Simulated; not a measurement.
# CuEr, r2SCAN: a self-consistent calculation at fixed positions

Program: an electronic-structure code (development build), plane waves with its own PAW datasets. The cell is a known structure type with other elements put in, at an estimated volume. It was generated, and needn't be a real material.

## Input

Lengths are in Å, energies in eV and positions fractional. Keys for the starting density, mixing and convergence are left out.

```yaml
crystal:
  lattice:
    - [3.393155, 0.0, 0.0]
    - [0.0, 3.393155, 0.0]
    - [0.0, 0.0, 3.393155]
  atoms:
    - { symbol: Cu, position: [0.0, 0.0, 0.0] }
    - { symbol: Er, position: [0.5, 0.5, 0.5] }
kpoints:
  mp_grid: { grid: [5, 5, 5], shift: [0.0, 0.0, 0.0] }
magnetization:
  spin_polarized: false
scf:
  occupations: { method: gaussian, width: 0.0278 }
  lower_state_search: standard
hamiltonian:
  pseudopotentials: { kind: paw }
  xc: r2scan
basis:
  ecutwfc: 500
```

## Result

- Free energy: -18728.1102 eV per cell, -9364.0551 eV per atom (its zero depends on the PAW datasets)
- Energy extrapolated to zero smearing: -18728.1046 eV per cell
- Valence electrons: 41
- k-points at the start of the run: 63 (the crystal's symmetry wasn't imposed)
- Spin: not polarised

Electrons near each atom are the smooth valence density's integral over a sphere (radii in Å: Cu 1.40, Er 1.40). The spheres may overlap, only waves up to 11 Å⁻¹ are summed, and the values aren't ionic charges.

| Atom | Electrons |
|---|---|
| Cu 1 | 18.57 |
| Er 2 | 19.96 |

Long-wave Fourier components of the smooth valence density, as its integral over the cell times exp(-iG·r), in electrons:

| h k l | d, Å | Re | Im |
|---|---|---|---|
| 0 0 1 | 3.393 | -0.23 | 0.00 |
| 0 1 0 | 3.393 | -0.23 | 0.00 |
| 1 0 0 | 3.393 | -0.23 | 0.00 |
| 0 1 1 | 2.399 | 25.2 | 0.00 |
| 0 1 -1 | 2.399 | 25.2 | 0.00 |
| 1 0 1 | 2.399 | 25.2 | 0.00 |
| 1 0 -1 | 2.399 | 25.2 | 0.00 |
| 1 1 0 | 2.399 | 25.2 | 0.00 |
| 1 -1 0 | 2.399 | 25.2 | 0.00 |
| 1 1 1 | 1.959 | 1.04 | 0.00 |
| 1 1 -1 | 1.959 | 1.04 | 0.00 |
| 1 -1 1 | 1.959 | 1.04 | 0.00 |
| 1 -1 -1 | 1.959 | 1.04 | 0.00 |
| 0 0 2 | 1.697 | 18.1 | 0.00 |

This state isn't known to be the ground state.
